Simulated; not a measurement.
# Li2Hf2O4, PBE: a self-consistent calculation at fixed positions

Program: an electronic-structure code (development build), plane waves with its own PAW datasets. The cell is a known structure type with other elements put in, then strained and with its atoms displaced. It was generated, and needn't be a real material.

## Input

Lengths are in Å, energies in eV and positions fractional. Keys for the starting density, mixing and convergence are left out.

```yaml
crystal:
  lattice:
    - [2.811131, -0.037092, -0.008794]
    - [-0.060146, 4.746378, 0.060825]
    - [-0.018011, 0.076827, 6.027252]
  atoms:
    - { symbol: Li, position: [0.256268, 0.257469, 0.108891] }
    - { symbol: Li, position: [0.736129, 0.745821, 0.887208] }
    - { symbol: Hf, position: [0.283389, 0.247251, 0.6402] }
    - { symbol: Hf, position: [0.747309, 0.752526, 0.359944] }
    - { symbol: O, position: [0.269031, 0.737713, 0.132618] }
    - { symbol: O, position: [0.767691, 0.261935, 0.867051] }
    - { symbol: O, position: [0.258195, 0.748234, 0.603474] }
    - { symbol: O, position: [0.752264, 0.248352, 0.394792] }
kpoints:
  mp_grid: { grid: [6, 4, 3], shift: [0.5, 0.0, 0.0] }
magnetization:
  spin_polarized: false
scf:
  occupations: { method: fermi_dirac }
  lower_state_search: "off"
hamiltonian:
  pseudopotentials: { kind: paw }
  xc: pbe
basis:
  ecutwfc: 420
```

## Result

- Free energy: -34129.2896 eV per cell, -4266.1612 eV per atom (its zero depends on the PAW datasets)
- Energy extrapolated to zero smearing: -34129.2470 eV per cell
- Valence electrons: 82
- k-points at the start of the run: 36
- Spin: not polarised

Electrons near each atom are the smooth valence density's integral over a sphere (radii in Å: Li 1.40, Hf 1.40, O 0.95). The spheres may overlap, only waves up to 11 Å⁻¹ are summed, and the values aren't ionic charges.

| Atom | Electrons |
|---|---|
| Li 1 | 3.25 |
| Li 2 | 3.24 |
| Hf 3 | 24.96 |
| Hf 4 | 24.96 |
| O 5 | 5.87 |
| O 6 | 5.87 |
| O 7 | 5.82 |
| O 8 | 5.82 |

Long-wave Fourier components of the smooth valence density, as its integral over the cell times exp(-iG·r), in electrons:

| h k l | d, Å | Re | Im |
|---|---|---|---|
| 0 0 1 | 6.026 | -26.8 | 0.02 |
| 0 1 0 | 4.744 | -0.30 | 0.00 |
| 0 1 1 | 3.774 | 28.1 | -0.08 |
| 0 1 -1 | 3.682 | -29.9 | -0.06 |
| 0 0 2 | 3.013 | -4.43 | 0.04 |
| 1 0 0 | 2.810 | -4.19 | 0.37 |
| 0 1 2 | 2.573 | -18.3 | 0.15 |
| 1 0 -1 | 2.553 | -18.2 | 1.57 |
| 1 0 1 | 2.542 | 22.4 | -2.04 |
| 0 1 -2 | 2.514 | 17.9 | -0.06 |
| 1 -1 0 | 2.446 | 17.6 | -1.52 |
| 1 1 0 | 2.391 | -17.3 | 1.71 |
| 0 2 0 | 2.372 | -47.5 | -0.15 |
| 1 -1 -1 | 2.280 | -17.4 | 2.38 |

This state isn't known to be the ground state.
